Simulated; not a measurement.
# Co2As2Se2, PBEsol with spin-orbit coupling: a self-consistent calculation at fixed positions

Program: an electronic-structure code (development build), plane waves with its own PAW datasets. The cell is a known structure type with other elements put in, at an estimated volume. It was generated, and needn't be a real material.

## Input

Lengths are in Å, energies in eV and positions fractional. Keys for the starting density, mixing and convergence are left out.

```yaml
crystal:
  lattice:
    - [4.876842, 0.0, 0.0]
    - [0.0, 5.861418, 0.0]
    - [-0.012462, 0.0, 3.568936]
  atoms:
    - { symbol: Co, position: [0.24824, 0.0, 0.2448] }
    - { symbol: Co, position: [0.75176, 0.5, 0.7552] }
    - { symbol: As, position: [0.04766, 0.37149, 0.25547] }
    - { symbol: As, position: [0.95234, 0.87149, 0.74453] }
    - { symbol: Se, position: [0.44104, 0.62236, 0.24239] }
    - { symbol: Se, position: [0.55896, 0.12236, 0.75761] }
kpoints:
  mp_grid: { grid: [4, 3, 5], shift: [0.0, 0.0, 0.5] }
magnetization:
  noncollinear: true
  spin_orbit: true
scf:
  occupations: { method: methfessel_paxton, width: 0.0424 }
hamiltonian:
  pseudopotentials: { kind: paw_fr }
  xc: pbesol
basis:
  ecutwfc: 420
```

## Result

- Free energy: -30663.7643 eV per cell, -5110.6274 eV per atom (its zero depends on the PAW datasets)
- Energy extrapolated to zero smearing: -30663.7641 eV per cell
- Valence electrons: 96
- k-points at the start of the run: 22
- Spin: spinor wavefunctions, with every site's spin moment under 0.01 μB

Electrons near each atom are the smooth valence density's integral over a sphere (radii in Å: Co 1.39, As 1.40, Se 1.40). The spheres may overlap, only waves up to 11 Å⁻¹ are summed, and the values aren't ionic charges.

| Atom | Electrons |
|---|---|
| Co 1 | 17.00 |
| Co 2 | 17.00 |
| As 3 | 14.13 |
| As 4 | 14.13 |
| Se 5 | 15.14 |
| Se 6 | 15.14 |

Long-wave Fourier components of the smooth valence density, as the integral over the cell of the density times exp(-iG·r), in electrons:

| h k l | d, Å | Re | Im |
|---|---|---|---|
| 1 0 0 | 4.877 | -0.80 | 0.00 |
| 1 1 0 | 3.749 | 1.32 | -16.8 |
| 1 -1 0 | 3.749 | -1.32 | -16.8 |
| 0 0 1 | 3.569 | 1.28 | 0.00 |
| 0 1 1 | 3.048 | 0.59 | 4.23 |
| 0 1 -1 | 3.048 | -0.59 | -4.23 |
| 0 2 0 | 2.931 | 24.8 | -1.68 |
| 1 0 -1 | 2.885 | 36.5 | 0.00 |
| 1 0 1 | 2.875 | -39.5 | 0.00 |
| 1 1 -1 | 2.588 | 25.4 | 0.85 |
| 1 -1 -1 | 2.588 | -25.4 | 0.85 |
| 1 1 1 | 2.581 | -24.6 | -2.13 |
| 1 -1 1 | 2.581 | 24.6 | -2.13 |
| 1 2 0 | 2.512 | -1.03 | 34.6 |

This state isn't known to be the ground state.
